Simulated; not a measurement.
# Ge2O6Li3, a composed functional: a self-consistent calculation at fixed positions

Program: an electronic-structure code (development build), plane waves with its own PAW datasets. The cell is a crystal's, with a point defect. It was generated, and needn't be a real material.

## Input

Lengths are in Å, energies in eV and positions fractional. Keys for the starting density, mixing and convergence are left out.

```yaml
crystal:
  lattice:
    - [-0.005588, 5.314947, -0.008224]
    - [4.694054, -2.662385, -3.5e-05]
    - [0.00417, 0.007267, -4.701259]
  atoms:
    - { symbol: Ge, position: [0.161416, 0.963867, 0.48632] }
    - { symbol: Ge, position: [0.845462, 0.037341, 0.976489] }
    - { symbol: O, position: [0.13604, 0.030148, 0.137663] }
    - { symbol: O, position: [0.889996, 0.998526, 0.607458] }
    - { symbol: Li, position: [0.519243, 0.373388, 0.992011] }
    - { symbol: Li, position: [0.488207, 0.661608, 0.504722] }
    - { symbol: Li, position: [0.822044, 0.353184, 0.463313] }
    - { symbol: O, position: [0.43669, 0.31623, 0.588807] }
    - { symbol: O, position: [0.486084, 0.64157, 0.106715] }
    - { symbol: O, position: [0.165849, 0.716462, 0.592912] }
    - { symbol: O, position: [0.879324, 0.326899, 0.115012] }
kpoints:
  mp_grid: { grid: [4, 4, 4], shift: [0.5, 0.5, 0.0] }
magnetization:
  spin_polarized: false
scf:
  occupations: { method: fermi_dirac }
  lower_state_search: "off"
hamiltonian:
  pseudopotentials: { kind: paw }
  xc:
    exchange: { pbe: { weight: 1.0, kappa: 1.04, mu: 0.2502 } }
    correlation: pbe
basis:
  ecutwfc: 420
```

## Result

- Free energy: -12664.4063 eV per cell, -1151.3097 eV per atom (its zero depends on the PAW datasets)
- Energy extrapolated to zero smearing: -12664.3026 eV per cell
- Valence electrons: 73
- k-points at the start of the run: 32
- Spin: not polarised

Electrons near each atom are the smooth valence density's integral over a sphere (radii in Å: Ge 1.40, O 0.95, Li 1.40). The spheres may overlap, only waves up to 11 Å⁻¹ are summed, and the values aren't ionic charges.

| Atom | Electrons |
|---|---|
| Ge 1 | 17.01 |
| Ge 2 | 14.92 |
| O 3 | 5.93 |
| O 4 | 5.97 |
| Li 5 | 4.34 |
| Li 6 | 4.10 |
| Li 7 | 3.98 |
| O 8 | 5.73 |
| O 9 | 5.52 |
| O 10 | 6.11 |
| O 11 | 5.84 |

Long-wave Fourier components of the smooth valence density, as its integral over the cell times exp(-iG·r), in electrons:

| h k l | d, Å | Re | Im |
|---|---|---|---|
| 0 0 1 | 4.701 | -3.87 | -1.47 |
| 0 1 0 | 4.691 | 19.4 | -2.79 |
| 1 -1 0 | 4.629 | 13.0 | 0.49 |
| 1 0 0 | 4.620 | 12.9 | -2.42 |
| 0 1 1 | 3.324 | -2.87 | -5.32 |
| 0 1 -1 | 3.318 | -0.10 | -9.09 |
| 1 -1 1 | 3.301 | 1.31 | 20.6 |
| 1 0 1 | 3.301 | -1.64 | 17.3 |
| 1 -1 -1 | 3.295 | 1.75 | 18.7 |
| 1 0 -1 | 3.289 | 0.23 | 18.1 |
| 1 -2 0 | 2.698 | 14.4 | -0.17 |
| 1 1 0 | 2.693 | 28.9 | -3.09 |
| 2 -1 0 | 2.658 | -24.7 | -2.50 |
| 0 0 2 | 2.351 | 25.5 | -16.8 |

This state isn't known to be the ground state.
